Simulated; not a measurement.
# CuCd2, PBE: a self-consistent calculation at fixed positions

Program: an electronic-structure code (development build), plane waves with its own PAW datasets. The cell is a known structure type with other elements put in, at an estimated volume. It was generated, and needn't be a real material.

## Input

Lengths are in Å, energies in eV and positions fractional. Keys for the starting density, mixing and convergence are left out.

```yaml
crystal:
  lattice:
    - [0.0, 3.464177, 0.0]
    - [3.464177, 0.0, 0.0]
    - [1.732089, 1.732089, -6.014872]
  atoms:
    - { symbol: Cu, position: [0.0, 0.0, 0.0] }
    - { symbol: Cd, position: [0.34, 0.34, 0.32] }
    - { symbol: Cd, position: [0.66, 0.66, 0.68] }
kpoints:
  mp_grid: { grid: [5, 5, 3], shift: [0.0, 0.0, 0.0] }
magnetization:
  spin_polarized: false
scf:
  occupations: { method: fermi_dirac, width: 0.0369 }
  lower_state_search: "off"
hamiltonian:
  pseudopotentials: { kind: paw }
  xc: pbe
basis:
  ecutwfc: 420
```

## Result

- Free energy: -23133.1631 eV per cell, -7711.0544 eV per atom (its zero depends on the PAW datasets)
- Energy extrapolated to zero smearing: -23133.1597 eV per cell
- Valence electrons: 59
- k-points at the start of the run: 24
- Spin: not polarised

Electrons near each atom are the smooth valence density's integral over a sphere (radii in Å: Cu 1.40, Cd 1.40). The spheres may overlap, only waves up to 11 Å⁻¹ are summed, and the values aren't ionic charges.

| Atom | Electrons |
|---|---|
| Cu 1 | 18.01 |
| Cd 2 | 18.59 |
| Cd 3 | 18.59 |

Long-wave Fourier components of the smooth valence density, as its integral over the cell times exp(-iG·r), in electrons:

| h k l | d, Å | Re | Im |
|---|---|---|---|
| 0 0 1 | 6.015 | 2.43 | 0.00 |
| 0 1 0 | 3.329 | -0.16 | 0.00 |
| 1 0 0 | 3.329 | -0.16 | 0.00 |
| 0 1 1 | 3.329 | -0.16 | 0.00 |
| 1 0 1 | 3.329 | -0.16 | 0.00 |
| 0 0 2 | 3.007 | -2.59 | 0.00 |
| 0 1 -1 | 2.621 | 37.7 | 0.00 |
| 1 0 -1 | 2.621 | 37.7 | 0.00 |
| 0 1 2 | 2.621 | 37.7 | 0.00 |
| 1 0 2 | 2.621 | 37.7 | 0.00 |
| 1 1 1 | 2.450 | 36.0 | 0.00 |
| 1 -1 0 | 2.450 | 36.0 | 0.00 |
| 1 1 0 | 2.269 | 3.41 | 0.00 |
| 1 1 2 | 2.269 | 3.41 | 0.00 |

This state isn't known to be the ground state.
